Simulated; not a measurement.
# GaMn3F, PBE: a self-consistent calculation at fixed positions

Program: an electronic-structure code (development build), plane waves with its own PAW datasets. The cell is a known structure type with other elements put in, at an estimated volume. It was generated, and needn't be a real material.

## Input

Lengths are in Å, energies in eV and positions fractional. Keys for the starting density, mixing and convergence are left out.

```yaml
crystal:
  lattice:
    - [3.998995, 0.0, 0.0]
    - [0.0, 3.998995, 0.0]
    - [0.0, 0.0, 3.998995]
  atoms:
    - { symbol: Ga, position: [0.0, 0.0, 0.0] }
    - { symbol: Mn, position: [0.0, 0.5, 0.5] }
    - { symbol: Mn, position: [0.5, 0.0, 0.5] }
    - { symbol: Mn, position: [0.5, 0.5, 0.0] }
    - { symbol: F, position: [0.5, 0.5, 0.5] }
kpoints:
  mp_grid: { grid: [5, 5, 5], shift: [0.0, 0.0, 0.0] }
magnetization:
  spin_polarized: false
scf:
  occupations: { method: fermi_dirac }
  lower_state_search: "off"
hamiltonian:
  pseudopotentials: { kind: paw }
  xc: pbe
basis:
  ecutwfc: 420
```

## Result

- Free energy: -16282.2777 eV per cell, -3256.4555 eV per atom (its zero depends on the PAW datasets)
- Energy extrapolated to zero smearing: -16282.0873 eV per cell
- Valence electrons: 65
- k-points at the start of the run: 10
- Spin: not polarised

Electrons near each atom are the smooth valence density's integral over a sphere (radii in Å: Ga 1.40, Mn 1.40, F 0.96). The spheres may overlap, only waves up to 11 Å⁻¹ are summed, and the values aren't ionic charges.

| Atom | Electrons |
|---|---|
| Ga 1 | 11.99 |
| Mn 2 | 14.60 |
| Mn 3 | 14.60 |
| Mn 4 | 14.60 |
| F 5 | 6.85 |

Long-wave Fourier components of the smooth valence density, as its integral over the cell times exp(-iG·r), in electrons:

| h k l | d, Å | Re | Im |
|---|---|---|---|
| 0 0 1 | 3.999 | -7.39 | 0.00 |
| 0 1 0 | 3.999 | -7.39 | 0.00 |
| 1 0 0 | 3.999 | -7.39 | 0.00 |
| 0 1 1 | 2.828 | 3.69 | 0.00 |
| 0 1 -1 | 2.828 | 3.69 | 0.00 |
| 1 0 1 | 2.828 | 3.69 | 0.00 |
| 1 0 -1 | 2.828 | 3.69 | 0.00 |
| 1 1 0 | 2.828 | 3.69 | 0.00 |
| 1 -1 0 | 2.828 | 3.69 | 0.00 |
| 1 1 1 | 2.309 | 29.0 | 0.00 |
| 1 1 -1 | 2.309 | 29.0 | 0.00 |
| 1 -1 1 | 2.309 | 29.0 | 0.00 |
| 1 -1 -1 | 2.309 | 29.0 | 0.00 |
| 0 0 2 | 2.000 | 33.4 | 0.00 |

This state isn't known to be the ground state.
